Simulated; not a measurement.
# K, PBE: a self-consistent calculation at fixed positions

Program: an electronic-structure code (development build), plane waves with its own PAW datasets. The system is an isolated atom, molecule or cluster in a periodic box.

## Input

Lengths are in Å, energies in eV and positions fractional. Keys for the starting density, mixing and convergence are left out.

```yaml
crystal:
  lattice:
    - [8.200329, 0.0, 0.0]
    - [0.0, 8.200329, 0.0]
    - [0.0, 0.0, 8.200329]
  atoms:
    - { symbol: K, position: [0.5, 0.5, 0.5], spin: 1.0 }
kpoints:
  mp_grid: { grid: [1, 1, 1], shift: [0.0, 0.0, 0.0] }
magnetization:
  spin_polarized: true
scf:
  occupations: { method: fermi_dirac }
hamiltonian:
  pseudopotentials: { kind: paw }
  xc: pbe
basis:
  ecutwfc: 420
```

## Result

- Free energy: -1537.2254 eV per cell, -1537.2254 eV per atom (its zero depends on the PAW datasets)
- Energy extrapolated to zero smearing: -1537.1560 eV per cell
- Valence electrons: 9
- k-points at the start of the run: 1
- Spin: collinear, with every site's spin moment under 0.01 μB

Electrons near each atom are the smooth valence density's integral over a sphere (radii in Å: K 1.40). The spheres may overlap, only waves up to 11 Å⁻¹ are summed, and the values aren't ionic charges.

| Atom | Electrons |
|---|---|
| K 1 | 7.77 |

Long-wave Fourier components of the smooth valence density, as its integral over the cell times exp(-iG·r), in electrons:

| h k l | d, Å | Re | Im |
|---|---|---|---|
| 0 0 1 | 8.200 | -7.87 | 0.00 |
| 0 1 0 | 8.200 | -7.87 | 0.00 |
| 1 0 0 | 8.200 | -7.87 | 0.00 |
| 0 1 1 | 5.798 | 7.19 | 0.00 |
| 0 1 -1 | 5.798 | 7.19 | 0.00 |
| 1 0 1 | 5.798 | 7.19 | 0.00 |
| 1 0 -1 | 5.798 | 7.19 | 0.00 |
| 1 1 0 | 5.798 | 7.19 | 0.00 |
| 1 -1 0 | 5.798 | 7.19 | 0.00 |
| 1 1 1 | 4.734 | -6.68 | 0.00 |
| 1 1 -1 | 4.734 | -6.68 | 0.00 |
| 1 -1 1 | 4.734 | -6.68 | 0.00 |
| 1 -1 -1 | 4.734 | -6.68 | 0.00 |
| 0 0 2 | 4.100 | 6.27 | 0.00 |

This state isn't known to be the ground state.
